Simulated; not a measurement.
# Cd2O5Sr3Cl2, a composed functional: a self-consistent calculation at fixed positions

Program: an electronic-structure code (development build), plane waves with its own PAW datasets. The cell is a known structure type with other elements put in, at an estimated volume. It was generated, and needn't be a real material.

## Input

Lengths are in Å, energies in eV and positions fractional. Keys for the starting density, mixing and convergence are left out.

```yaml
crystal:
  lattice:
    - [0.0, 4.020152, 0.0]
    - [4.020152, 0.0, 0.0]
    - [2.010076, 2.010076, -12.917806]
  atoms:
    - { symbol: Cd, position: [0.42647, 0.42647, 0.14706] }
    - { symbol: Cd, position: [0.57353, 0.57353, 0.85294] }
    - { symbol: O, position: [0.08382, 0.58382, 0.83236] }
    - { symbol: O, position: [0.58382, 0.08382, 0.83236] }
    - { symbol: O, position: [0.91618, 0.41618, 0.16764] }
    - { symbol: O, position: [0.41618, 0.91618, 0.16764] }
    - { symbol: Sr, position: [0.14647, 0.14647, 0.70706] }
    - { symbol: Sr, position: [0.85353, 0.85353, 0.29294] }
    - { symbol: Cl, position: [0.29987, 0.29987, 0.40026] }
    - { symbol: Cl, position: [0.70013, 0.70013, 0.59974] }
    - { symbol: Sr, position: [0.0, 0.0, 0.0] }
    - { symbol: O, position: [0.5, 0.5, 0.0] }
kpoints:
  mp_grid: { grid: [5, 5, 2], shift: [0.5, 0.5, 0.5] }
magnetization:
  spin_polarized: false
scf:
  occupations: { method: fermi_dirac }
  lower_state_search: "off"
hamiltonian:
  pseudopotentials: { kind: paw }
  xc:
    exchange: { pbe: { weight: 1.0, kappa: 1.118, mu: 0.264 } }
    correlation: lda
basis:
  ecutwfc: 420
```

## Result

- Free energy: -32681.6349 eV per cell, -2723.4696 eV per atom (its zero depends on the PAW datasets)
- Energy extrapolated to zero smearing: -32681.5829 eV per cell
- Valence electrons: 114
- k-points at the start of the run: 15
- Spin: not polarised

Electrons near each atom are the smooth valence density's integral over a sphere (radii in Å: Cd 1.40, O 0.95, Sr 1.40, Cl 1.28). The spheres may overlap, only waves up to 11 Å⁻¹ are summed, and the values aren't ionic charges.

| Atom | Electrons |
|---|---|
| Cd 1 | 19.61 |
| Cd 2 | 19.61 |
| O 3 | 5.74 |
| O 4 | 5.74 |
| O 5 | 5.74 |
| O 6 | 5.74 |
| Sr 7 | 8.04 |
| Sr 8 | 8.04 |
| Cl 9 | 6.27 |
| Cl 10 | 6.27 |
| Sr 11 | 7.98 |
| O 12 | 5.86 |

Long-wave Fourier components of the smooth valence density, as its integral over the cell times exp(-iG·r), in electrons:

| h k l | d, Å | Re | Im |
|---|---|---|---|
| 0 0 1 | 12.918 | 34.5 | 0.00 |
| 0 0 2 | 6.459 | -17.8 | 0.00 |
| 0 0 3 | 4.306 | -27.2 | 0.00 |
| 0 1 0 | 3.972 | -22.6 | 0.00 |
| 0 1 1 | 3.972 | -22.6 | 0.00 |
| 1 0 0 | 3.972 | -22.6 | 0.00 |
| 1 0 1 | 3.972 | -22.6 | 0.00 |
| 0 1 2 | 3.643 | -8.16 | 0.00 |
| 0 1 -1 | 3.643 | -8.16 | 0.00 |
| 1 0 2 | 3.643 | -8.16 | 0.00 |
| 1 0 -1 | 3.643 | -8.16 | 0.00 |
| 0 0 4 | 3.229 | -24.6 | 0.00 |
| 0 1 3 | 3.173 | 9.93 | 0.00 |
| 0 1 -2 | 3.173 | 9.93 | 0.00 |

This state isn't known to be the ground state.
